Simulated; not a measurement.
# HoN, LDA +U: a self-consistent calculation at fixed positions

Program: an electronic-structure code (development build), plane waves with its own PAW datasets. The cell is a known structure type with other elements put in, at an estimated volume. It was generated, and needn't be a real material.

## Input

Lengths are in Å, energies in eV and positions fractional. Keys for the starting density, mixing and convergence are left out.

```yaml
crystal:
  lattice:
    - [0.0, 2.36552877, 2.36552877]
    - [2.36552877, 0.0, 2.36552877]
    - [2.36552877, 2.36552877, 0.0]
  symmetry: { detect: false, time_reversal: true }
  atoms:
    - { symbol: Ho, position: [0.0, 0.0, 0.0], spin: 4.0 }
    - { symbol: "N", position: [0.5, 0.5, 0.5] }
kpoints:
  mp_grid: { grid: [7, 7, 7], shift: [0.0, 0.0, 0.0] }
magnetization:
  spin_polarized: true
scf:
  occupations: { method: fermi_dirac }
hamiltonian:
  pseudopotentials: { kind: paw }
  xc: lda
  hubbard:
    projectors: all-electron-ortho-atomic
    sites: [{ species: Ho, l: f, u_eff: 2.06 }]
basis:
  ecutwfc: 420
```

## Result

- Free energy: -11476.3411 eV per cell, -5738.1706 eV per atom (its zero depends on the PAW datasets)
- Energy extrapolated to zero smearing: -11476.3377 eV per cell
- Valence electrons: 26
- k-points at the start of the run: 172
- Spin: collinear
- Total spin moment of the cell: about 4.0 μB

Electrons near each atom are the smooth valence density's integral over a sphere (radii in Å: Ho 1.40, N 1.02). The spheres may overlap, only waves up to 11 Å⁻¹ are summed, and the values aren't ionic charges. The spin moments are the program's own, from other spheres that don't overlap.

| Atom | Electrons | Spin moment, μB |
|---|---|---|
| Ho 1 | 19.18 | 3.90 |
| N 2 | 4.89 | 0.01 |

Eigenvalues of the Hubbard occupation matrices (spin up; spin down):

- Ho 1 4f: 1.00 1.00 1.00 1.00 1.00 1.00 1.00; 0.00 0.04 0.04 0.04 0.99 0.99 0.99

Long-wave Fourier components of the smooth valence density, as its integral over the cell times exp(-iG·r), in electrons:

| h k l | d, Å | Re | Im |
|---|---|---|---|
| 0 0 1 | 2.732 | 9.37 | 0.00 |
| 0 1 0 | 2.732 | 9.37 | 0.00 |
| 1 0 0 | 2.732 | 9.37 | 0.00 |
| 1 1 1 | 2.732 | 9.37 | 0.00 |
| 0 1 1 | 2.365 | 13.8 | 0.00 |
| 1 0 1 | 2.365 | 13.8 | 0.00 |
| 1 1 0 | 2.365 | 13.8 | 0.00 |
| 0 1 -1 | 1.673 | 8.52 | 0.00 |
| 1 0 -1 | 1.673 | 8.52 | 0.00 |
| 1 1 2 | 1.673 | 8.52 | 0.00 |
| 1 2 1 | 1.673 | 8.52 | 0.00 |
| 1 -1 0 | 1.673 | 8.52 | 0.00 |
| 2 1 1 | 1.673 | 8.52 | 0.00 |
| 0 1 2 | 1.427 | 4.50 | 0.00 |

This state isn't known to be the ground state. An open f shell has many self-consistent states, and a run often ends in a higher one.
